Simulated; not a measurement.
# TeRb2Cl6, BLYP: a self-consistent calculation at fixed positions

Program: an electronic-structure code (development build), plane waves with its own PAW datasets. The cell matches entry 1010190 of the Crystallography Open Database, at 1.002 times its volume per atom.

## Input

Lengths are in Å, energies in eV and positions fractional. Keys for the starting density, mixing and convergence are left out.

```yaml
crystal:
  lattice:
    - [0.0, 5.11971751, 5.11971751]
    - [5.11971751, 0.0, 5.11971751]
    - [5.11971751, 5.11971751, 0.0]
  atoms:
    - { symbol: Te, position: [0.0, 0.0, 0.0] }
    - { symbol: Rb, position: [0.25, 0.25, 0.25] }
    - { symbol: Rb, position: [0.75, 0.75, 0.75] }
    - { symbol: Cl, position: [0.755, 0.245, 0.245] }
    - { symbol: Cl, position: [0.245, 0.755, 0.245] }
    - { symbol: Cl, position: [0.245, 0.755, 0.755] }
    - { symbol: Cl, position: [0.755, 0.245, 0.755] }
    - { symbol: Cl, position: [0.245, 0.245, 0.755] }
    - { symbol: Cl, position: [0.755, 0.755, 0.245] }
kpoints:
  mp_grid: { grid: [3, 3, 3], shift: [0.0, 0.0, 0.0] }
magnetization:
  spin_polarized: false
scf:
  occupations: { method: fermi_dirac, width: 0.1019 }
  lower_state_search: "off"
hamiltonian:
  pseudopotentials: { kind: paw }
  xc: blyp
basis:
  ecutwfc: 420
```

## Result

- Free energy: -20075.1844 eV per cell, -2230.5760 eV per atom (its zero depends on the PAW datasets)
- Energy extrapolated to zero smearing: -20075.1844 eV per cell
- Valence electrons: 76
- k-points at the start of the run: 4
- Spin: not polarised

Electrons near each atom are the smooth valence density's integral over a sphere (radii in Å: Te 1.40, Rb 1.40, Cl 1.28). The spheres may overlap, only waves up to 11 Å⁻¹ are summed, and the values aren't ionic charges.

| Atom | Electrons |
|---|---|
| Te 1 | 13.94 |
| Rb 2 | 7.42 |
| Rb 3 | 7.42 |
| Cl 4 | 6.21 |
| Cl 5 | 6.21 |
| Cl 6 | 6.21 |
| Cl 7 | 6.21 |
| Cl 8 | 6.21 |
| Cl 9 | 6.21 |

Long-wave Fourier components of the smooth valence density, as its integral over the cell times exp(-iG·r), in electrons:

| h k l | d, Å | Re | Im |
|---|---|---|---|
| 0 0 1 | 5.912 | 14.4 | 0.00 |
| 0 1 0 | 5.912 | 14.4 | 0.00 |
| 1 0 0 | 5.912 | 14.4 | 0.00 |
| 1 1 1 | 5.912 | 14.4 | 0.00 |
| 0 1 1 | 5.120 | 10.7 | 0.00 |
| 1 0 1 | 5.120 | 10.7 | 0.00 |
| 1 1 0 | 5.120 | 10.7 | 0.00 |
| 0 1 -1 | 3.620 | 11.9 | 0.00 |
| 1 0 -1 | 3.620 | 11.9 | 0.00 |
| 1 1 2 | 3.620 | 11.9 | 0.00 |
| 1 2 1 | 3.620 | 11.9 | 0.00 |
| 1 -1 0 | 3.620 | 11.9 | 0.00 |
| 2 1 1 | 3.620 | 11.9 | 0.00 |
| 0 1 2 | 3.087 | 9.20 | 0.00 |

This state isn't known to be the ground state.
